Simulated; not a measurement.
# TmO2H2, r2SCAN: a self-consistent calculation at fixed positions

Program: an electronic-structure code (development build), plane waves with its own PAW datasets. The system is an isolated atom, molecule or cluster in a periodic box.

## Input

Lengths are in Å, energies in eV and positions fractional. Keys for the starting density, mixing and convergence are left out.

```yaml
crystal:
  lattice:
    - [12.260041, 0.0, 0.0]
    - [0.0, 9.767553, 0.0]
    - [0.0, 0.0, 12.987725]
  atoms:
    - { symbol: Tm, position: [0.375183226, 0.532007434, 0.587986895], spin: 2 }
    - { symbol: O, position: [0.372088263, 0.470354923, 0.380636847] }
    - { symbol: H, position: [0.438623462, 0.467037905, 0.351240691] }
    - { symbol: O, position: [0.570951866, 0.532962095, 0.648759309] }
    - { symbol: H, position: [0.627911737, 0.513476873, 0.601598181] }
kpoints:
  mp_grid: { grid: [1, 1, 1], shift: [0.0, 0.0, 0.0] }
magnetization:
  spin_polarized: true
scf:
  occupations: { method: gaussian, width: 0.0749 }
hamiltonian:
  pseudopotentials: { kind: paw }
  xc: r2scan
basis:
  ecutwfc: 500
```

## Result

- Free energy: -14089.4063 eV per cell, -2817.8813 eV per atom (its zero depends on the PAW datasets)
- Energy extrapolated to zero smearing: -14089.4062 eV per cell
- Valence electrons: 37
- k-points at the start of the run: 1
- Spin: collinear
- Total spin moment of the cell: about 1.0 μB

Electrons near each atom are the smooth valence density's integral over a sphere (radii in Å: Tm 1.40, O 0.95, H 0.66). The spheres may overlap, only waves up to 11 Å⁻¹ are summed, and the values aren't ionic charges. The spin moments are the program's own, from other spheres that don't overlap.

| Atom | Electrons | Spin moment, μB |
|---|---|---|
| Tm 1 | 20.65 | 1.15 |
| O 2 | 5.79 | 0.00 |
| H 3 | 1.25 | 0.00 |
| O 4 | 5.77 | 0.00 |
| H 5 | 1.11 | 0.00 |

Long-wave Fourier components of the smooth valence density, as its integral over the cell times exp(-iG·r), in electrons:

| h k l | d, Å | Re | Im |
|---|---|---|---|
| 0 0 1 | 12.988 | -28.1 | 11.9 |
| 1 0 0 | 12.260 | -27.0 | -16.7 |
| 0 1 0 | 9.768 | -34.9 | 4.26 |
| 1 0 1 | 8.915 | 22.0 | 4.91 |
| 1 0 -1 | 8.915 | 18.5 | 23.3 |
| 0 1 1 | 7.806 | 22.4 | -14.6 |
| 0 1 -1 | 7.806 | 30.7 | 7.86 |
| 1 1 0 | 7.639 | 26.8 | 12.7 |
| 1 -1 0 | 7.639 | 24.1 | 19.1 |
| 1 1 1 | 6.585 | -19.2 | -0.55 |
| 1 1 -1 | 6.585 | -21.9 | -21.2 |
| 1 -1 1 | 6.585 | -22.5 | -8.79 |
| 1 -1 -1 | 6.585 | -12.9 | -22.9 |
| 0 0 2 | 6.494 | 7.71 | -17.7 |

This state isn't known to be the ground state.
